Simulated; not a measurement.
# Se2TlNi2, HSE06: a self-consistent calculation at fixed positions

Program: an electronic-structure code (development build), plane waves with its own PAW datasets. The cell is strained, with displaced atoms. It was generated, and needn't be a real material.

## Input

Lengths are in Å, energies in eV and positions fractional. Keys for the starting density, mixing and convergence are left out.

```yaml
crystal:
  lattice:
    - [0.005004, 3.925925, 0.144183]
    - [3.968222, 0.005004, -0.068099]
    - [2.104079, 1.71676, -6.962]
  atoms:
    - { symbol: Se, position: [0.376962, 0.331663, 0.291114] }
    - { symbol: Se, position: [0.642874, 0.65292, 0.69298] }
    - { symbol: Tl, position: [0.972472, 0.941367, 0.023288] }
    - { symbol: Ni, position: [0.764103, 0.221065, 0.498793] }
    - { symbol: Ni, position: [0.23966, 0.71894, 0.501129] }
kpoints:
  mp_grid: { grid: [3, 3, 2], shift: [0, 0, 0] }
magnetization:
  spin_polarized: false
scf:
  occupations: { method: fermi_dirac, width: 0.0859 }
hamiltonian:
  pseudopotentials: { kind: paw }
  xc: hse06
basis:
  ecutwfc: 420
```

## Result

The hybrid ran on the mesh above. Its free energy and density were then corrected to a 5×5×3 mesh, by adding the change that a PBE run showed between the two meshes.

- Free energy: -34064.8858 eV per cell, -6812.9772 eV per atom (its zero depends on the PAW datasets)
- Valence electrons: 81
- k-points at the start of the run: 10
- Spin: not polarised

Electrons near each atom are the smooth valence density's integral over a sphere (radii in Å: Se 1.40, Tl 1.40, Ni 1.38). The spheres may overlap, only waves up to 11 Å⁻¹ are summed, and the values aren't ionic charges.

| Atom | Electrons |
|---|---|
| Se 1 | 15.08 |
| Se 2 | 15.13 |
| Tl 3 | 11.12 |
| Ni 4 | 17.70 |
| Ni 5 | 17.66 |

Long-wave Fourier components of the smooth valence density, as the integral over the cell of the density times exp(-iG·r), in electrons:

| h k l | d, Å | Re | Im |
|---|---|---|---|
| 0 0 1 | 6.983 | -31.7 | -2.10 |
| 0 1 1 | 3.850 | -7.64 | 0.31 |
| 1 0 0 | 3.846 | -5.92 | 2.47 |
| 0 1 0 | 3.782 | -5.40 | 2.35 |
| 1 0 1 | 3.704 | -6.00 | 0.41 |
| 0 0 2 | 3.492 | 17.4 | -4.23 |
| 1 0 -1 | 3.111 | 24.5 | 0.02 |
| 0 1 2 | 3.071 | 27.4 | 3.60 |
| 0 1 -1 | 2.970 | 27.2 | 3.39 |
| 1 0 2 | 2.897 | 28.9 | -0.02 |
| 1 1 1 | 2.794 | 0.70 | -1.45 |
| 1 -1 0 | 2.781 | 0.75 | 1.75 |
| 1 -1 -1 | 2.654 | 28.4 | -4.97 |
| 1 1 0 | 2.619 | 24.7 | 7.59 |

This state isn't known to be the ground state. Spin polarisation was switched off, and a magnetic state may lie much lower.
